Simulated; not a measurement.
# BiS, r2SCAN: a self-consistent calculation at fixed positions

Program: an electronic-structure code (development build), plane waves with its own PAW datasets. The cell is a known structure type with other elements put in, at an estimated volume. It was generated, and needn't be a real material.

## Input

Lengths are in Å, energies in eV and positions fractional. Keys for the starting density, mixing and convergence are left out.

```yaml
crystal:
  lattice:
    - [0.0, 2.874921, 2.874921]
    - [2.874921, 0.0, 2.874921]
    - [2.874921, 2.874921, 0.0]
  atoms:
    - { symbol: Bi, position: [0.0, 0.0, 0.0] }
    - { symbol: S, position: [0.5, 0.5, 0.5] }
kpoints:
  mp_grid: { grid: [5, 5, 5], shift: [0.0, 0.0, 0.0] }
magnetization:
  spin_polarized: false
scf:
  occupations: { method: fermi_dirac }
  lower_state_search: "off"
hamiltonian:
  pseudopotentials: { kind: paw }
  xc: r2scan
basis:
  ecutwfc: 500
```

## Result

- Free energy: -13316.8168 eV per cell, -6658.4084 eV per atom (its zero depends on the PAW datasets)
- Energy extrapolated to zero smearing: -13316.7803 eV per cell
- Valence electrons: 21
- k-points at the start of the run: 10
- Spin: not polarised

Electrons near each atom are the smooth valence density's integral over a sphere (radii in Å: Bi 1.40, S 1.32). The spheres may overlap, only waves up to 11 Å⁻¹ are summed, and the values aren't ionic charges.

| Atom | Electrons |
|---|---|
| Bi 1 | 12.72 |
| S 2 | 5.29 |

Long-wave Fourier components of the smooth valence density, as its integral over the cell times exp(-iG·r), in electrons:

| h k l | d, Å | Re | Im |
|---|---|---|---|
| 1 1 1 | 3.320 | 5.62 | 0.00 |
| 0 0 1 | 3.320 | 5.62 | 0.00 |
| 0 1 0 | 3.320 | 5.62 | 0.00 |
| 1 0 0 | 3.320 | 5.62 | 0.00 |
| 0 1 1 | 2.875 | 9.94 | 0.00 |
| 1 0 1 | 2.875 | 9.94 | 0.00 |
| 1 1 0 | 2.875 | 9.94 | 0.00 |
| 0 1 -1 | 2.033 | 5.37 | 0.00 |
| 1 0 -1 | 2.033 | 5.37 | 0.00 |
| 1 1 2 | 2.033 | 5.37 | 0.00 |
| 1 2 1 | 2.033 | 5.37 | 0.00 |
| 1 -1 0 | 2.033 | 5.37 | 0.00 |
| 2 1 1 | 2.033 | 5.37 | 0.00 |
| 0 2 1 | 1.734 | 2.99 | 0.00 |

This state isn't known to be the ground state.
